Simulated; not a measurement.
# I4Sb3SiSe8Mn4, r2SCAN: a self-consistent calculation at fixed positions

Program: an electronic-structure code (development build), plane waves with its own PAW datasets. The cell is a crystal's, with a point defect. It was generated, and needn't be a real material.

## Input

Lengths are in Å, energies in eV and positions fractional. Keys for the starting density, mixing and convergence are left out.

```yaml
crystal:
  lattice:
    - [-0.004238, 7.959157, 0.000433]
    - [6.573776, -1.993286, -0.010865]
    - [0.23737, -0.000659, -9.943249]
  atoms:
    - { symbol: I, position: [0.180736, 0.73064, 0.909825] }
    - { symbol: I, position: [0.676299, 0.710544, 0.910016] }
    - { symbol: I, position: [0.329099, 0.277855, 0.074426] }
    - { symbol: I, position: [0.808199, 0.272757, 0.08062] }
    - { symbol: Sb, position: [0.155193, 0.582063, 0.308636] }
    - { symbol: Si, position: [0.631285, 0.600997, 0.313555] }
    - { symbol: Sb, position: [0.347719, 0.426111, 0.691906] }
    - { symbol: Sb, position: [0.850931, 0.412015, 0.694966] }
    - { symbol: Se, position: [0.034754, 0.150472, 0.732585] }
    - { symbol: Se, position: [0.541872, 0.142394, 0.745815] }
    - { symbol: Se, position: [0.462814, 0.851305, 0.259354] }
    - { symbol: Se, position: [0.963749, 0.873812, 0.259083] }
    - { symbol: Se, position: [0.196683, 0.716578, 0.560045] }
    - { symbol: Se, position: [0.677928, 0.726688, 0.5614] }
    - { symbol: Se, position: [0.329329, 0.2761, 0.436357] }
    - { symbol: Se, position: [0.833985, 0.272569, 0.440509] }
    - { symbol: Mn, position: [0.994127, 0.984415, 0.50652] }
    - { symbol: Mn, position: [0.504261, 0.999158, 0.510829] }
    - { symbol: Mn, position: [0.992948, 0.989816, 0.996029] }
    - { symbol: Mn, position: [0.495779, 0.983488, 0.994689] }
kpoints:
  mp_grid: { grid: [3, 3, 2], shift: [0.5, 0.5, 0.5] }
magnetization:
  spin_polarized: false
scf:
  occupations: { method: fermi_dirac }
  lower_state_search: "off"
hamiltonian:
  pseudopotentials: { kind: paw }
  xc: r2scan
total_charge: 2
basis:
  ecutwfc: 500
```

## Result

- Free energy: -109703.9741 eV per cell, -5485.1987 eV per atom (its zero depends on the PAW datasets)
- Energy extrapolated to zero smearing: -109703.4719 eV per cell
- Valence electrons: 303
- k-points at the start of the run: 9
- Spin: not polarised

Electrons near each atom are the smooth valence density's integral over a sphere (radii in Å: I 1.40, Sb 1.40, Si 1.40, Se 1.40, Mn 1.40). The spheres may overlap, only waves up to 11 Å⁻¹ are summed, and the values aren't ionic charges.

| Atom | Electrons |
|---|---|
| I 1 | 15.04 |
| I 2 | 15.02 |
| I 3 | 15.01 |
| I 4 | 15.00 |
| Sb 5 | 12.83 |
| Si 6 | 2.73 |
| Sb 7 | 12.82 |
| Sb 8 | 12.89 |
| Se 9 | 15.01 |
| Se 10 | 14.98 |
| Se 11 | 14.97 |
| Se 12 | 14.85 |
| Se 13 | 14.95 |
| Se 14 | 14.92 |
| Se 15 | 14.86 |
| Se 16 | 14.88 |
| Mn 17 | 14.02 |
| Mn 18 | 14.00 |
| Mn 19 | 13.90 |
| Mn 20 | 13.99 |

Long-wave Fourier components of the smooth valence density, as its integral over the cell times exp(-iG·r), in electrons:

| h k l | d, Å | Re | Im |
|---|---|---|---|
| 0 0 1 | 9.943 | -21.4 | 14.4 |
| 1 0 0 | 7.615 | 2.30 | -7.43 |
| 0 1 0 | 6.571 | 34.8 | -2.24 |
| 1 0 1 | 6.067 | -11.8 | -1.42 |
| 1 0 -1 | 6.025 | 4.03 | 9.16 |
| 1 -1 0 | 5.894 | -9.18 | 9.71 |
| 0 1 1 | 5.547 | 22.8 | -6.86 |
| 0 1 -1 | 5.419 | -2.59 | 9.45 |
| 1 -1 -1 | 5.109 | -0.60 | -12.4 |
| 1 -1 1 | 5.032 | 6.11 | -2.17 |
| 0 0 2 | 4.971 | 35.1 | -5.29 |
| 1 1 0 | 4.384 | 4.29 | 9.24 |
| 1 0 2 | 4.177 | 0.34 | 8.70 |
| 1 0 -2 | 4.149 | -11.5 | 2.00 |

This state isn't known to be the ground state.
